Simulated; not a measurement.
# Zn2Ru4S8, PBE: a self-consistent calculation at fixed positions

Program: an electronic-structure code (development build), plane waves with its own PAW datasets. The cell is a known structure type with other elements put in, at an estimated volume. It was generated, and needn't be a real material.

## Input

Lengths are in Å, energies in eV and positions fractional. Keys for the starting density, mixing and convergence are left out.

```yaml
crystal:
  lattice:
    - [0.0, 5.090387, 5.090387]
    - [5.090387, 0.0, 5.090387]
    - [5.090387, 5.090387, 0.0]
  atoms:
    - { symbol: Zn, position: [0.0, 0.0, 0.0] }
    - { symbol: Zn, position: [0.25, 0.25, 0.25] }
    - { symbol: Ru, position: [0.625, 0.625, 0.625] }
    - { symbol: Ru, position: [0.125, 0.625, 0.625] }
    - { symbol: Ru, position: [0.625, 0.625, 0.125] }
    - { symbol: Ru, position: [0.625, 0.125, 0.625] }
    - { symbol: S, position: [0.384, 0.384, 0.384] }
    - { symbol: S, position: [0.402, 0.866, 0.866] }
    - { symbol: S, position: [0.384, 0.384, 0.848] }
    - { symbol: S, position: [0.866, 0.402, 0.866] }
    - { symbol: S, position: [0.848, 0.384, 0.384] }
    - { symbol: S, position: [0.866, 0.866, 0.866] }
    - { symbol: S, position: [0.384, 0.848, 0.384] }
    - { symbol: S, position: [0.866, 0.866, 0.402] }
kpoints:
  mp_grid: { grid: [3, 3, 3], shift: [0.0, 0.0, 0.0] }
magnetization:
  spin_polarized: false
scf:
  occupations: { method: fermi_dirac, width: 0.0265 }
  lower_state_search: "off"
hamiltonian:
  pseudopotentials: { kind: paw }
  xc: pbe
basis:
  ecutwfc: 420
```

## Result

- Free energy: -37374.3028 eV per cell, -2669.5931 eV per atom (its zero depends on the PAW datasets)
- Energy extrapolated to zero smearing: -37374.2932 eV per cell
- Valence electrons: 136
- k-points at the start of the run: 4
- Spin: not polarised

Electrons near each atom are the smooth valence density's integral over a sphere (radii in Å: Zn 1.40, Ru 1.40, S 1.32). The spheres may overlap, only waves up to 11 Å⁻¹ are summed, and the values aren't ionic charges.

| Atom | Electrons |
|---|---|
| Zn 1 | 11.39 |
| Zn 2 | 11.39 |
| Ru 3 | 15.13 |
| Ru 4 | 15.13 |
| Ru 5 | 15.13 |
| Ru 6 | 15.13 |
| S 7 | 5.40 |
| S 8 | 5.40 |
| S 9 | 5.40 |
| S 10 | 5.40 |
| S 11 | 5.40 |
| S 12 | 5.40 |
| S 13 | 5.40 |
| S 14 | 5.40 |

Long-wave Fourier components of the smooth valence density, as its integral over the cell times exp(-iG·r), in electrons:

| h k l | d, Å | Re | Im |
|---|---|---|---|
| 0 0 1 | 5.878 | -11.2 | 11.2 |
| 0 1 0 | 5.878 | -11.2 | 11.2 |
| 1 0 0 | 5.878 | -11.2 | 11.2 |
| 1 1 1 | 5.878 | -11.2 | -11.2 |
| 1 2 1 | 3.599 | 18.6 | 0.00 |
| 2 1 1 | 3.599 | 18.6 | 0.00 |
| 0 1 -1 | 3.599 | 18.6 | 0.00 |
| 1 0 -1 | 3.599 | 18.6 | 0.00 |
| 1 1 2 | 3.599 | 18.6 | 0.00 |
| 1 -1 0 | 3.599 | 18.6 | 0.00 |
| 0 1 2 | 3.070 | 22.0 | 22.0 |
| 0 2 1 | 3.070 | 22.0 | 22.0 |
| 1 0 2 | 3.070 | 22.0 | 22.0 |
| 1 1 -1 | 3.070 | 22.0 | -22.0 |

This state isn't known to be the ground state.
